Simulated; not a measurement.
# DyCl2, r2SCAN +U with spin-orbit coupling: a self-consistent calculation at fixed positions

Program: an electronic-structure code (development build), plane waves with its own PAW datasets. The cell is a known structure type with other elements put in, at an estimated volume, with no exact symmetry. It was generated, and needn't be a real material.

## Input

Lengths are in Å, energies in eV and positions fractional. Keys for the starting density, mixing and convergence are left out.

```yaml
crystal:
  lattice:
    - [0.0, 3.3974899, 3.3974899]
    - [3.3974899, 0.0, 3.3974899]
    - [3.3974899, 3.3974899, 0.0]
  atoms:
    - { symbol: Dy, position: [0.032439108, 0.984583644, 0.992475933] }
    - { symbol: Cl, position: [0.237267703, 0.229571963, 0.252071818] }
    - { symbol: Cl, position: [0.750983794, 0.751855539, 0.754045484] }
kpoints:
  mp_grid: { grid: [5, 5, 5], shift: [0.0, 0.0, 0.0] }
magnetization:
  noncollinear: true
  spin_orbit: true
scf:
  occupations: { method: fermi_dirac, width: 0.019 }
hamiltonian:
  pseudopotentials: { kind: paw_fr }
  xc: r2scan
  hubbard:
    projectors: all-electron-ortho-atomic
    sites: [{ species: Dy, l: f, u: 4.77, j: 0.57 }]
basis:
  ecutwfc: 500
```

## Result

- Free energy: -12767.2776 eV per cell, -4255.7592 eV per atom (its zero depends on the PAW datasets)
- Energy extrapolated to zero smearing: -12767.2776 eV per cell
- Valence electrons: 34
- k-points at the start of the run: 63
- Spin: spinor wavefunctions, with every site's spin moment under 0.01 μB

Electrons near each atom are the smooth valence density's integral over a sphere (radii in Å: Dy 1.40, Cl 1.28). The spheres may overlap, only waves up to 11 Å⁻¹ are summed, and the values aren't ionic charges.

| Atom | Electrons |
|---|---|
| Dy 1 | 17.88 |
| Cl 2 | 6.29 |
| Cl 3 | 6.29 |

Eigenvalues of the Hubbard occupation matrices (spin and orbital together):

- Dy 1 4f: 0.00 0.00 0.01 0.01 1.00 1.00 1.00 1.00 1.00 1.00 1.00 1.00 1.00 1.00

Long-wave Fourier components of the smooth valence density, as the integral over the cell of the density times exp(-iG·r), in electrons:

| h k l | d, Å | Re | Im |
|---|---|---|---|
| 0 0 1 | 3.923 | 14.9 | 0.70 |
| 0 1 0 | 3.923 | 15.5 | 1.48 |
| 1 0 0 | 3.923 | 15.0 | -3.00 |
| 1 1 1 | 3.923 | 13.7 | -0.97 |
| 0 1 1 | 3.397 | 5.40 | 1.67 |
| 1 0 1 | 3.397 | 5.35 | -2.33 |
| 1 1 0 | 3.397 | 5.52 | -2.29 |
| 0 1 -1 | 2.402 | 15.5 | 0.90 |
| 1 0 -1 | 2.402 | 15.2 | -2.41 |
| 1 1 2 | 2.402 | 15.4 | 0.14 |
| 1 2 1 | 2.402 | 15.4 | 1.02 |
| 1 -1 0 | 2.402 | 15.0 | -3.29 |
| 2 1 1 | 2.402 | 15.0 | -2.27 |
| 1 1 -1 | 2.049 | 9.33 | -1.37 |

A later search on this cell and these settings reached a state 1673 meV per atom lower, so the state above isn't the ground state. An open f shell has many self-consistent states, and a run often ends in a higher one.
